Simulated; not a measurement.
# Fe2Nb2O8Mn2Sc2Si2, r2SCAN: a self-consistent calculation at fixed positions

Program: an electronic-structure code (development build), plane waves with its own PAW datasets. The cell is a stack of two films. It was generated, and needn't be a real material.

## Input

Lengths are in Å, energies in eV and positions fractional. Keys for the starting density, mixing and convergence are left out.

```yaml
crystal:
  lattice:
    - [4.259417, 0.002415, 0.000323]
    - [-6.2e-05, 4.431525, 7.2e-05]
    - [0.000913, 0.000196, 12.009071]
  atoms:
    - { symbol: Fe, position: [0.765883, 0.45767, 0.220575] }
    - { symbol: Fe, position: [0.763778, 0.968819, 0.041204] }
    - { symbol: Nb, position: [0.25631, 0.472486, 0.503013] }
    - { symbol: Nb, position: [0.255854, 0.960038, 0.30172] }
    - { symbol: O, position: [0.018999, 0.125386, 0.470546] }
    - { symbol: O, position: [0.482031, 0.791191, 0.469019] }
    - { symbol: O, position: [0.493133, 0.30696, 0.341707] }
    - { symbol: O, position: [0.031808, 0.625314, 0.3434] }
    - { symbol: O, position: [0.000842, 0.617206, 0.06111] }
    - { symbol: O, position: [0.526528, 0.285999, 0.069286] }
    - { symbol: O, position: [0.530173, 0.78875, 0.196186] }
    - { symbol: O, position: [0.990176, 0.121912, 0.197064] }
    - { symbol: Mn, position: [0.213474, 0.627889, 0.788649] }
    - { symbol: Mn, position: [0.684134, 0.119657, 0.790067] }
    - { symbol: Sc, position: [0.685286, 0.656762, 0.681582] }
    - { symbol: Sc, position: [0.182579, 0.132691, 0.900161] }
    - { symbol: Si, position: [0.704792, 0.637334, 0.907472] }
    - { symbol: Si, position: [0.182474, 0.139462, 0.672981] }
kpoints:
  mp_grid: { grid: [4, 4, 2], shift: [0.5, 0.0, 0.0] }
magnetization:
  spin_polarized: false
scf:
  occupations: { method: fermi_dirac, width: 0.1439 }
  lower_state_search: "off"
hamiltonian:
  pseudopotentials: { kind: paw }
  xc: r2scan
basis:
  ecutwfc: 500
```

## Result

- Free energy: -36010.0535 eV per cell, -2000.5585 eV per atom (its zero depends on the PAW datasets)
- Energy extrapolated to zero smearing: -36009.5810 eV per cell
- Valence electrons: 166
- k-points at the start of the run: 16
- Spin: not polarised

Electrons near each atom are the smooth valence density's integral over a sphere (radii in Å: Fe 1.40, Nb 1.40, O 0.95, Mn 1.40, Sc 1.40, Si 1.40). The spheres may overlap, only waves up to 11 Å⁻¹ are summed, and the values aren't ionic charges.

| Atom | Electrons |
|---|---|
| Fe 1 | 16.54 |
| Fe 2 | 16.55 |
| Nb 3 | 12.06 |
| Nb 4 | 12.44 |
| O 5 | 5.68 |
| O 6 | 5.80 |
| O 7 | 5.76 |
| O 8 | 5.82 |
| O 9 | 5.54 |
| O 10 | 5.59 |
| O 11 | 5.80 |
| O 12 | 5.85 |
| Mn 13 | 14.85 |
| Mn 14 | 14.85 |
| Sc 15 | 9.91 |
| Sc 16 | 9.84 |
| Si 17 | 3.53 |
| Si 18 | 3.45 |

Long-wave Fourier components of the smooth valence density, as its integral over the cell times exp(-iG·r), in electrons:

| h k l | d, Å | Re | Im |
|---|---|---|---|
| 0 0 1 | 12.009 | 11.0 | -9.35 |
| 0 0 2 | 6.005 | -21.5 | 7.99 |
| 0 1 0 | 4.431 | 1.11 | 1.01 |
| 1 0 0 | 4.259 | 0.01 | 7.46 |
| 0 1 1 | 4.157 | 12.6 | -2.42 |
| 0 1 -1 | 4.157 | 19.1 | -5.98 |
| 1 0 1 | 4.015 | 11.6 | 19.2 |
| 1 0 -1 | 4.014 | -2.77 | 26.2 |
| 0 0 3 | 4.003 | -12.5 | -15.5 |
| 0 1 2 | 3.566 | 16.4 | 4.12 |
| 0 1 -2 | 3.566 | 4.14 | -9.60 |
| 1 0 2 | 3.474 | 30.1 | -5.41 |
| 1 0 -2 | 3.474 | -21.8 | -9.59 |
| 1 1 0 | 3.072 | 4.23 | 6.28 |

This state isn't known to be the ground state.
